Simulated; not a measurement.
# GeNaF6, PBE: a self-consistent calculation at fixed positions

Program: an electronic-structure code (development build), plane waves with its own PAW datasets. The cell is a known structure type with other elements put in, then strained and with its atoms displaced. It was generated, and needn't be a real material.

## Input

Lengths are in Å, energies in eV and positions fractional. Keys for the starting density, mixing and convergence are left out.

```yaml
crystal:
  lattice:
    - [0.041427, 3.847634, 3.875725]
    - [3.909012, 0.032434, 3.884718]
    - [3.981556, 3.929171, -0.04011]
  atoms:
    - { symbol: Ge, position: [0.995249, 0.000406, 0.00023] }
    - { symbol: Na, position: [0.502054, 0.482971, 0.501737] }
    - { symbol: F, position: [0.773111, 0.233762, 0.216216] }
    - { symbol: F, position: [0.231766, 0.770295, 0.227121] }
    - { symbol: F, position: [0.219584, 0.770658, 0.771246] }
    - { symbol: F, position: [0.768383, 0.239661, 0.761683] }
    - { symbol: F, position: [0.219341, 0.226171, 0.779861] }
    - { symbol: F, position: [0.768301, 0.766785, 0.242731] }
kpoints:
  mp_grid: { grid: [4, 4, 4], shift: [0.5, 0.5, 0.5] }
magnetization:
  spin_polarized: false
scf:
  occupations: { method: fermi_dirac }
  lower_state_search: "off"
hamiltonian:
  pseudopotentials: { kind: paw }
  xc: pbe
basis:
  ecutwfc: 420
```

## Result

- Free energy: -10632.0697 eV per cell, -1329.0087 eV per atom (its zero depends on the PAW datasets)
- Energy extrapolated to zero smearing: -10631.9514 eV per cell
- Valence electrons: 65
- k-points at the start of the run: 32
- Spin: not polarised

Electrons near each atom are the smooth valence density's integral over a sphere (radii in Å: Ge 1.40, Na 1.40, F 0.96). The spheres may overlap, only waves up to 11 Å⁻¹ are summed, and the values aren't ionic charges.

| Atom | Electrons |
|---|---|
| Ge 1 | 15.58 |
| Na 2 | 8.80 |
| F 3 | 6.71 |
| F 4 | 6.69 |
| F 5 | 6.68 |
| F 6 | 6.69 |
| F 7 | 6.72 |
| F 8 | 6.68 |

Long-wave Fourier components of the smooth valence density, as its integral over the cell times exp(-iG·r), in electrons:

| h k l | d, Å | Re | Im |
|---|---|---|---|
| 0 0 1 | 4.577 | 8.62 | 0.10 |
| 1 1 1 | 4.514 | 8.79 | -0.29 |
| 0 1 0 | 4.465 | 7.86 | -0.87 |
| 1 0 0 | 4.450 | 9.02 | 0.56 |
| 0 1 1 | 3.923 | 30.5 | -0.19 |
| 1 1 0 | 3.900 | 30.4 | -0.02 |
| 1 0 1 | 3.871 | 30.1 | 0.08 |
| 1 1 2 | 2.796 | 5.79 | -1.43 |
| 1 0 -1 | 2.777 | 6.10 | -1.04 |
| 0 1 -1 | 2.765 | 5.56 | -0.07 |
| 1 2 1 | 2.755 | 5.67 | 0.67 |
| 2 1 1 | 2.730 | 5.81 | 1.37 |
| 1 -1 0 | 2.716 | 5.64 | -0.98 |
| 0 1 2 | 2.389 | 0.27 | -0.88 |

This state isn't known to be the ground state.
